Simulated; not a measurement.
# Au6Ge2IrF6Ba, a composed functional: a self-consistent calculation at fixed positions

Program: an electronic-structure code (development build), plane waves with its own PAW datasets. The cell is a stack of two films. It was generated, and needn't be a real material.

## Input

Lengths are in Å, energies in eV and positions fractional. Keys for the starting density, mixing and convergence are left out.

```yaml
crystal:
  lattice:
    - [4.926192, 0.001742, -0.000904]
    - [-0.324619, 5.237717, 0.000545]
    - [-0.001834, 0.000925, 9.969442]
  atoms:
    - { symbol: Au, position: [0.528767, 0.415408, 0.109337] }
    - { symbol: Au, position: [0.23453, 0.921076, 0.384767] }
    - { symbol: Ge, position: [0.213167, 0.400315, 0.391844] }
    - { symbol: Ge, position: [0.507691, 0.866271, 0.118903] }
    - { symbol: Au, position: [0.674461, 0.635037, 0.367779] }
    - { symbol: Au, position: [0.670988, 0.151897, 0.364904] }
    - { symbol: Au, position: [0.037542, 0.143387, 0.114219] }
    - { symbol: Au, position: [0.996845, 0.659205, 0.113257] }
    - { symbol: Ir, position: [0.724678, 0.588111, 0.927854] }
    - { symbol: F, position: [0.943542, 0.950076, 0.882337] }
    - { symbol: F, position: [0.728664, 0.962921, 0.615516] }
    - { symbol: F, position: [0.124588, 0.69345, 0.601794] }
    - { symbol: F, position: [0.487141, 0.31749, 0.942968] }
    - { symbol: F, position: [0.816433, 0.409425, 0.772384] }
    - { symbol: F, position: [0.391017, 0.733792, 0.821177] }
    - { symbol: Ba, position: [0.27724, 0.184474, 0.690943] }
kpoints:
  mp_grid: { grid: [4, 4, 2], shift: [0.5, 0.0, 0.0] }
magnetization:
  spin_polarized: false
scf:
  occupations: { method: cold, width: 0.0514 }
  lower_state_search: "off"
hamiltonian:
  pseudopotentials: { kind: paw }
  xc: { exchange: { pbe: 0.51, rpbe: 0.49 }, correlation: pbe }
basis:
  ecutwfc: 420
```

## Result

- Free energy: -110274.1691 eV per cell, -6892.1356 eV per atom (its zero depends on the PAW datasets)
- Energy extrapolated to zero smearing: -110274.1680 eV per cell
- Valence electrons: 211
- k-points at the start of the run: 16
- Spin: not polarised

Electrons near each atom are the smooth valence density's integral over a sphere (radii in Å: Au 1.40, Ge 1.40, Ir 1.40, F 0.96, Ba 1.40). The spheres may overlap, only waves up to 11 Å⁻¹ are summed, and the values aren't ionic charges.

| Atom | Electrons |
|---|---|
| Au 1 | 19.02 |
| Au 2 | 18.02 |
| Ge 3 | 12.84 |
| Ge 4 | 13.03 |
| Au 5 | 17.98 |
| Au 6 | 18.06 |
| Au 7 | 17.91 |
| Au 8 | 18.32 |
| Ir 9 | 17.02 |
| F 10 | 6.65 |
| F 11 | 6.62 |
| F 12 | 6.61 |
| F 13 | 7.08 |
| F 14 | 6.75 |
| F 15 | 6.64 |
| Ba 16 | 7.33 |

Long-wave Fourier components of the smooth valence density, as its integral over the cell times exp(-iG·r), in electrons:

| h k l | d, Å | Re | Im |
|---|---|---|---|
| 0 0 1 | 9.969 | 18.9 | -47.5 |
| 0 1 0 | 5.238 | -8.93 | 9.50 |
| 0 0 2 | 4.985 | 10.7 | 11.1 |
| 1 0 0 | 4.917 | -8.79 | 13.2 |
| 0 1 1 | 4.637 | -21.3 | -0.24 |
| 0 1 -1 | 4.636 | -15.1 | 4.58 |
| 1 0 -1 | 4.410 | 3.64 | 8.93 |
| 1 0 1 | 4.409 | -1.07 | 20.6 |
| 1 -1 0 | 3.700 | 12.7 | -19.2 |
| 0 1 2 | 3.611 | -5.97 | -1.22 |
| 0 1 -2 | 3.611 | -5.33 | 8.65 |
| 1 0 -2 | 3.501 | 9.84 | 17.1 |
| 1 0 2 | 3.500 | -10.4 | -16.1 |
| 1 1 0 | 3.480 | 7.04 | -9.92 |

This state isn't known to be the ground state.
